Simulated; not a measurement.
# GdPbNi, PBE: a self-consistent calculation at fixed positions

Program: an electronic-structure code (development build), plane waves with its own PAW datasets. The cell is a known structure type with other elements put in, then strained and with its atoms displaced. It was generated, and needn't be a real material.

## Input

Lengths are in Å, energies in eV and positions fractional. Keys for the starting density, mixing and convergence are left out.

```yaml
crystal:
  lattice:
    - [-0.104606, 3.3379, 3.31166]
    - [3.432832, -0.120248, 3.327302]
    - [3.265983, 3.186693, 0.046601]
  atoms:
    - { symbol: Gd, position: [0.473623, 0.514586, 0.502613] }
    - { symbol: Pb, position: [0.032576, 0.958866, 0.011354] }
    - { symbol: Ni, position: [0.236679, 0.243133, 0.274607] }
kpoints:
  mp_grid: { grid: [5, 5, 5], shift: [0.0, 0.5, 0.5] }
magnetization:
  spin_polarized: false
scf:
  occupations: { method: fermi_dirac }
  lower_state_search: "off"
hamiltonian:
  pseudopotentials: { kind: paw }
  xc: pbe
basis:
  ecutwfc: 420
```

## Result

- Free energy: -27072.2324 eV per cell, -9024.0775 eV per atom (its zero depends on the PAW datasets)
- Energy extrapolated to zero smearing: -27071.7986 eV per cell
- Valence electrons: 50
- k-points at the start of the run: 63
- Spin: not polarised

Electrons near each atom are the smooth valence density's integral over a sphere (radii in Å: Gd 1.40, Pb 1.40, Ni 1.38). The spheres may overlap, only waves up to 11 Å⁻¹ are summed, and the values aren't ionic charges.

| Atom | Electrons |
|---|---|
| Gd 1 | 15.86 |
| Pb 2 | 12.14 |
| Ni 3 | 17.52 |

Long-wave Fourier components of the smooth valence density, as its integral over the cell times exp(-iG·r), in electrons:

| h k l | d, Å | Re | Im |
|---|---|---|---|
| 0 1 0 | 3.967 | -2.85 | -11.6 |
| 1 0 0 | 3.944 | -2.01 | -19.2 |
| 1 1 1 | 3.786 | -2.78 | 14.1 |
| 0 0 1 | 3.716 | -5.54 | -15.2 |
| 0 1 1 | 3.393 | 5.48 | 1.92 |
| 1 0 1 | 3.314 | 4.94 | 0.46 |
| 1 1 0 | 3.296 | 5.37 | -0.50 |
| 1 -1 0 | 2.473 | 25.9 | 0.10 |
| 1 2 1 | 2.387 | 25.8 | 1.22 |
| 2 1 1 | 2.349 | 25.2 | 1.28 |
| 1 0 -1 | 2.342 | 25.0 | 3.55 |
| 0 1 -1 | 2.325 | 24.7 | 3.42 |
| 1 1 2 | 2.281 | 24.5 | -2.24 |
| 0 2 1 | 2.093 | -2.10 | 14.2 |

This state isn't known to be the ground state.
